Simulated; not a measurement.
# Ta4Te4Se4Ga, BLYP: a self-consistent calculation at fixed positions

Program: an electronic-structure code (development build), plane waves with its own PAW datasets. The cell matches entry 4000751 of the Crystallography Open Database, at 1.013 times its volume per atom.

## Input

Lengths are in Å, energies in eV and positions fractional. Keys for the starting density, mixing and convergence are left out.

```yaml
crystal:
  lattice:
    - [0.0, 5.444985, 5.444985]
    - [5.444985, 0.0, 5.444985]
    - [5.444985, 5.444985, 0.0]
  atoms:
    - { symbol: Ta, position: [0.5985, 0.5985, 0.5985] }
    - { symbol: Ta, position: [0.2045, 0.5985, 0.5985] }
    - { symbol: Ta, position: [0.5985, 0.5985, 0.2045] }
    - { symbol: Ta, position: [0.5985, 0.2045, 0.5985] }
    - { symbol: Te, position: [0.86367, 0.86367, 0.86367] }
    - { symbol: Te, position: [0.40899, 0.86367, 0.86367] }
    - { symbol: Te, position: [0.86367, 0.86367, 0.40899] }
    - { symbol: Te, position: [0.86367, 0.40899, 0.86367] }
    - { symbol: Se, position: [0.36673, 0.36673, 0.36673] }
    - { symbol: Se, position: [0.89981, 0.36673, 0.36673] }
    - { symbol: Se, position: [0.36673, 0.36673, 0.89981] }
    - { symbol: Se, position: [0.36673, 0.89981, 0.36673] }
    - { symbol: Ga, position: [0.0, 0.0, 0.0] }
kpoints:
  mp_grid: { grid: [3, 3, 3], shift: [0.0, 0.0, 0.0] }
magnetization:
  spin_polarized: false
scf:
  occupations: { method: gaussian, width: 0.0646 }
  lower_state_search: "off"
hamiltonian:
  pseudopotentials: { kind: paw }
  xc: blyp
basis:
  ecutwfc: 420
```

## Result

- Free energy: -93533.7702 eV per cell, -7194.9054 eV per atom (its zero depends on the PAW datasets)
- Energy extrapolated to zero smearing: -93533.7577 eV per cell
- Valence electrons: 193
- k-points at the start of the run: 4
- Spin: not polarised

Electrons near each atom are the smooth valence density's integral over a sphere (radii in Å: Ta 1.40, Te 1.40, Se 1.40, Ga 1.40). The spheres may overlap, only waves up to 11 Å⁻¹ are summed, and the values aren't ionic charges.

| Atom | Electrons |
|---|---|
| Ta 1 | 11.23 |
| Ta 2 | 11.23 |
| Ta 3 | 11.23 |
| Ta 4 | 11.23 |
| Te 5 | 14.29 |
| Te 6 | 14.29 |
| Te 7 | 14.29 |
| Te 8 | 14.29 |
| Se 9 | 15.21 |
| Se 10 | 15.21 |
| Se 11 | 15.21 |
| Se 12 | 15.21 |
| Ga 13 | 12.22 |

Long-wave Fourier components of the smooth valence density, as its integral over the cell times exp(-iG·r), in electrons:

| h k l | d, Å | Re | Im |
|---|---|---|---|
| 0 0 1 | 6.287 | -13.6 | 8.68 |
| 0 1 0 | 6.287 | -13.6 | 8.68 |
| 1 0 0 | 6.287 | -13.6 | 8.68 |
| 1 1 1 | 6.287 | -13.6 | -8.68 |
| 0 1 1 | 5.445 | 11.5 | 0.00 |
| 1 0 1 | 5.445 | 11.5 | 0.00 |
| 1 1 0 | 5.445 | 11.5 | 0.00 |
| 1 2 1 | 3.850 | 15.1 | 0.00 |
| 2 1 1 | 3.850 | 15.1 | 0.00 |
| 0 1 -1 | 3.850 | 15.1 | 0.00 |
| 1 0 -1 | 3.850 | 15.1 | 0.00 |
| 1 1 2 | 3.850 | 15.1 | 0.00 |
| 1 -1 0 | 3.850 | 15.1 | 0.00 |
| 0 1 2 | 3.283 | 16.9 | 6.94 |

This state isn't known to be the ground state.
